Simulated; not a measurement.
# Ba3Bi3Na3, HSE06: a self-consistent calculation at fixed positions

Program: an electronic-structure code (development build), plane waves with its own PAW datasets. The cell is strained, with displaced atoms. It was generated, and needn't be a real material.

## Input

Lengths are in Å, energies in eV and positions fractional. Keys for the starting density, mixing and convergence are left out.

```yaml
crystal:
  lattice:
    - [4.256474, 7.35731, 0.061805]
    - [-4.574158, 7.540725, 0.02896]
    - [0.019464, 0.031054, 5.235921]
  atoms:
    - { symbol: Ba, position: [0.449986, 0.529217, 0.955958] }
    - { symbol: Ba, position: [0.500161, 0.027036, 0.030857] }
    - { symbol: Ba, position: [0.011287, 0.351977, 0.02386] }
    - { symbol: Bi, position: [0.973818, 0.985998, 0.021088] }
    - { symbol: Na, position: [0.220467, 0.963026, 0.538083] }
    - { symbol: Na, position: [0.009374, 0.771595, 0.512573] }
    - { symbol: Na, position: [0.758077, 0.205827, 0.57286] }
    - { symbol: Bi, position: [0.648188, 0.653152, 0.518323] }
    - { symbol: Bi, position: [0.325751, 0.322994, 0.545693] }
kpoints:
  mp_grid: { grid: [1, 1, 2], shift: [0, 0, 0] }
magnetization:
  spin_polarized: false
scf:
  occupations: { method: fermi_dirac, width: 0.0404 }
hamiltonian:
  pseudopotentials: { kind: paw }
  xc: hse06
basis:
  ecutwfc: 420
```

## Result

The hybrid ran on the mesh above. Its free energy and density were then corrected to a 3×3×4 mesh, by adding the change that a PBE run showed between the two meshes.

- Free energy: -59530.5875 eV per cell, -6614.5097 eV per atom (its zero depends on the PAW datasets)
- Valence electrons: 102
- k-points at the start of the run: 2
- Spin: not polarised

Electrons near each atom are the smooth valence density's integral over a sphere (radii in Å: Ba 1.40, Bi 1.40, Na 1.40). The spheres may overlap, only waves up to 11 Å⁻¹ are summed, and the values aren't ionic charges.

| Atom | Electrons |
|---|---|
| Ba 1 | 7.36 |
| Ba 2 | 7.33 |
| Ba 3 | 7.34 |
| Bi 4 | 12.96 |
| Na 5 | 8.28 |
| Na 6 | 8.24 |
| Na 7 | 8.29 |
| Bi 8 | 12.91 |
| Bi 9 | 12.99 |

Long-wave Fourier components of the smooth valence density, as the integral over the cell of the density times exp(-iG·r), in electrons:

| h k l | d, Å | Re | Im |
|---|---|---|---|
| 0 1 0 | 7.736 | 6.44 | -4.04 |
| 1 0 0 | 7.455 | 1.66 | -2.32 |
| 1 1 0 | 7.444 | 8.69 | 0.16 |
| 0 0 1 | 5.236 | -14.9 | 8.75 |
| 1 -1 0 | 4.412 | 22.7 | -5.05 |
| 1 2 0 | 4.405 | 20.7 | 6.34 |
| 0 1 -1 | 4.337 | 5.53 | -2.67 |
| 0 1 1 | 4.335 | 11.4 | -8.39 |
| 1 0 1 | 4.310 | 8.63 | -2.48 |
| 1 1 1 | 4.307 | 4.18 | 3.35 |
| 1 0 -1 | 4.259 | 6.79 | 4.89 |
| 1 1 -1 | 4.258 | 6.65 | -3.70 |
| 2 1 0 | 4.250 | 21.8 | 12.6 |
| 0 2 0 | 3.868 | 1.47 | 2.93 |

This state isn't known to be the ground state.
